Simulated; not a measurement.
# Tl2Se4Al2, r2SCAN: a self-consistent calculation at fixed positions

Program: an electronic-structure code (development build), plane waves with its own PAW datasets. The cell is strained, with displaced atoms. It was generated, and needn't be a real material.

## Input

Lengths are in Å, energies in eV and positions fractional. Keys for the starting density, mixing and convergence are left out.

```yaml
crystal:
  lattice:
    - [0.004638, -0.013298, 6.285317]
    - [4.026162, -4.050408, 3.154187]
    - [4.025025, 4.053909, -3.148225]
  atoms:
    - { symbol: Tl, position: [0.2641, 0.000645, 0.008375] }
    - { symbol: Tl, position: [0.744453, 0.006914, 0.005406] }
    - { symbol: Se, position: [0.647103, 0.513182, 0.824481] }
    - { symbol: Se, position: [0.162624, 0.186026, 0.505762] }
    - { symbol: Se, position: [0.335685, 0.49756, 0.166807] }
    - { symbol: Se, position: [0.841733, 0.83543, 0.491421] }
    - { symbol: Al, position: [0.746578, 0.511288, 0.493394] }
    - { symbol: Al, position: [0.239052, 0.503276, 0.506444] }
kpoints:
  mp_grid: { grid: [4, 3, 3], shift: [0.0, 0.5, 0.0] }
magnetization:
  spin_polarized: false
scf:
  occupations: { method: fermi_dirac }
  lower_state_search: "off"
hamiltonian:
  pseudopotentials: { kind: paw }
  xc: r2scan
basis:
  ecutwfc: 500
```

## Result

- Free energy: -45917.3675 eV per cell, -5739.6709 eV per atom (its zero depends on the PAW datasets)
- Energy extrapolated to zero smearing: -45917.3671 eV per cell
- Valence electrons: 96
- k-points at the start of the run: 19
- Spin: not polarised

Electrons near each atom are the smooth valence density's integral over a sphere (radii in Å: Tl 1.40, Se 1.40, Al 1.40). The spheres may overlap, only waves up to 11 Å⁻¹ are summed, and the values aren't ionic charges.

| Atom | Electrons |
|---|---|
| Tl 1 | 11.16 |
| Tl 2 | 11.16 |
| Se 3 | 15.11 |
| Se 4 | 15.17 |
| Se 5 | 15.09 |
| Se 6 | 15.15 |
| Al 7 | 2.13 |
| Al 8 | 2.27 |

Long-wave Fourier components of the smooth valence density, as the integral over the cell of the density times exp(-iG·r), in electrons:

| h k l | d, Å | Re | Im |
|---|---|---|---|
| 0 0 1 | 5.710 | 2.65 | -0.79 |
| 0 1 0 | 5.705 | 1.95 | -0.25 |
| 1 1 -1 | 4.974 | -1.35 | -1.09 |
| 1 1 0 | 4.958 | -0.82 | 1.49 |
| 1 0 0 | 4.953 | -1.82 | -1.01 |
| 1 0 -1 | 4.951 | -4.16 | 0.69 |
| 0 1 -1 | 4.045 | -3.56 | 1.87 |
| 0 1 1 | 4.026 | -3.81 | -0.57 |
| 2 1 -1 | 3.143 | 29.5 | -0.84 |
| 1 2 -1 | 3.139 | 34.3 | -4.02 |
| 1 1 -2 | 3.139 | -32.7 | 1.75 |
| 1 0 1 | 3.130 | -34.5 | -1.68 |
| 1 2 0 | 3.130 | -33.1 | 3.48 |
| 1 0 -2 | 3.128 | 35.6 | -0.50 |

This state isn't known to be the ground state.
